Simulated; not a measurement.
# Dy2Ni4, PBE +U: a self-consistent calculation at fixed positions

Program: an electronic-structure code (development build), plane waves with its own PAW datasets. The cell matches entry 1525323 of the Crystallography Open Database, at 0.990 times its volume per atom.

## Input

Lengths are in Å, energies in eV and positions fractional. Keys for the starting density, mixing and convergence are left out.

```yaml
crystal:
  lattice:
    - [0.0, 3.55734054, 3.55734054]
    - [3.55734054, 0.0, 3.55734054]
    - [3.55734054, 3.55734054, 0.0]
  atoms:
    - { symbol: Dy, position: [0.0, 0.0, 0.0], spin: 5.0 }
    - { symbol: Dy, position: [0.25, 0.25, 0.25], spin: 5.0 }
    - { symbol: Ni, position: [0.625, 0.625, 0.625], spin: 2.0 }
    - { symbol: Ni, position: [0.125, 0.625, 0.625], spin: 2.0 }
    - { symbol: Ni, position: [0.625, 0.625, 0.125], spin: 2.0 }
    - { symbol: Ni, position: [0.625, 0.125, 0.625], spin: 2.0 }
kpoints:
  mp_grid: { grid: [5, 5, 5], shift: [0.0, 0.0, 0.0] }
magnetization:
  spin_polarized: true
scf:
  occupations: { method: fermi_dirac }
hamiltonian:
  pseudopotentials: { kind: paw }
  xc: pbe
  hubbard:
    projectors: all-electron-ortho-atomic
    sites:
      - { species: Dy, l: f, u_eff: 4.97 }
      - { species: Ni, l: d, u_eff: 2.03 }
basis:
  ecutwfc: 420
```

## Result

- Free energy: -44566.9687 eV per cell, -7427.8281 eV per atom (its zero depends on the PAW datasets)
- Energy extrapolated to zero smearing: -44566.9224 eV per cell
- Valence electrons: 112
- k-points at the start of the run: 63 (the crystal's symmetry wasn't imposed)
- Spin: collinear
- Total spin moment of the cell: about 10.1 μB

Electrons near each atom are the smooth valence density's integral over a sphere (radii in Å: Dy 1.40, Ni 1.38). The spheres may overlap, only waves up to 11 Å⁻¹ are summed, and the values aren't ionic charges. The spin moments are the program's own, from other spheres that don't overlap.

| Atom | Electrons | Spin moment, μB |
|---|---|---|
| Dy 1 | 17.91 | 5.07 |
| Dy 2 | 17.91 | 5.07 |
| Ni 3 | 17.88 | -0.07 |
| Ni 4 | 17.88 | -0.07 |
| Ni 5 | 17.88 | -0.07 |
| Ni 6 | 17.88 | -0.07 |

Long-wave Fourier components of the smooth valence density, as its integral over the cell times exp(-iG·r), in electrons:

| h k l | d, Å | Re | Im |
|---|---|---|---|
| 0 1 0 | 4.108 | -6.73 | 6.73 |
| 1 0 0 | 4.108 | -6.73 | 6.73 |
| 0 0 1 | 4.108 | -6.73 | 6.72 |
| 1 1 1 | 4.108 | -6.72 | -6.73 |
| 1 2 1 | 2.515 | 21.6 | 0.00 |
| 1 -1 0 | 2.515 | 21.6 | 0.00 |
| 2 1 1 | 2.515 | 21.6 | 0.00 |
| 0 1 -1 | 2.515 | 21.6 | 0.00 |
| 1 0 -1 | 2.515 | 21.6 | 0.00 |
| 1 1 2 | 2.515 | 21.6 | 0.00 |
| 0 2 1 | 2.145 | 24.9 | 24.9 |
| 2 0 1 | 2.145 | 24.9 | 24.9 |
| 1 1 -1 | 2.145 | 24.9 | -24.9 |
| 1 2 0 | 2.145 | 24.9 | 24.9 |

This state isn't known to be the ground state. An open f shell has many self-consistent states, and a run often ends in a higher one.
